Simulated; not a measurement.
# N2CCl2Sr2, PBE: a self-consistent calculation at fixed positions

Program: an electronic-structure code (development build), plane waves with its own PAW datasets. The cell matches entry 1534564 of the Crystallography Open Database, at 1.042 times its volume per atom.

## Input

Lengths are in Å, energies in eV and positions fractional. Keys for the starting density, mixing and convergence are left out.

```yaml
crystal:
  lattice:
    - [0.0, 4.309298, 0.0]
    - [4.877461, -2.154649, 0.0]
    - [1.002408, 0.0, -7.280887]
  atoms:
    - { symbol: "N", position: [0.1156, 0.2312, 0.5542] }
    - { symbol: "N", position: [0.8844, 0.7688, 0.4458] }
    - { symbol: C, position: [0.0, 0.0, 0.5] }
    - { symbol: Cl, position: [0.37041, 0.74082, 0.85173] }
    - { symbol: Cl, position: [0.62959, 0.25918, 0.14827] }
    - { symbol: Sr, position: [0.31766, 0.63532, 0.27079] }
    - { symbol: Sr, position: [0.68234, 0.36468, 0.72921] }
kpoints:
  mp_grid: { grid: [5, 4, 3], shift: [0.5, 0.0, 0.5] }
magnetization:
  spin_polarized: false
scf:
  occupations: { method: fermi_dirac }
  lower_state_search: "off"
hamiltonian:
  pseudopotentials: { kind: paw }
  xc: pbe
basis:
  ecutwfc: 420
```

## Result

- Free energy: -10277.4687 eV per cell, -1468.2098 eV per atom (its zero depends on the PAW datasets)
- Energy extrapolated to zero smearing: -10277.4687 eV per cell
- Valence electrons: 48
- k-points at the start of the run: 31
- Spin: not polarised

Electrons near each atom are the smooth valence density's integral over a sphere (radii in Å: N 1.02, C 1.06, Cl 1.28, Sr 1.40). The spheres may overlap, only waves up to 11 Å⁻¹ are summed, and the values aren't ionic charges.

| Atom | Electrons |
|---|---|
| N 1 | 5.29 |
| N 2 | 5.29 |
| C 3 | 5.13 |
| Cl 4 | 6.25 |
| Cl 5 | 6.25 |
| Sr 6 | 8.00 |
| Sr 7 | 8.00 |

Long-wave Fourier components of the smooth valence density, as the integral over the cell of the density times exp(-iG·r), in electrons:

| h k l | d, Å | Re | Im |
|---|---|---|---|
| 0 0 1 | 7.281 | -7.26 | 0.00 |
| 0 1 0 | 4.832 | -5.78 | 0.00 |
| 0 1 1 | 4.306 | 1.26 | 0.00 |
| 1 0 0 | 3.936 | -2.63 | 0.00 |
| 1 -1 0 | 3.936 | -2.63 | 0.00 |
| 0 1 -1 | 3.795 | -6.76 | 0.00 |
| 0 0 2 | 3.640 | -4.75 | 0.00 |
| 1 0 1 | 3.546 | -14.2 | 0.00 |
| 1 -1 -1 | 3.546 | -14.2 | 0.00 |
| 1 0 -1 | 3.385 | -7.66 | 0.00 |
| 1 -1 1 | 3.385 | -7.66 | 0.00 |
| 0 1 2 | 3.119 | -4.55 | 0.00 |
| 1 0 2 | 2.750 | 13.7 | 0.00 |
| 1 -1 -2 | 2.750 | 13.7 | 0.00 |

This state isn't known to be the ground state.
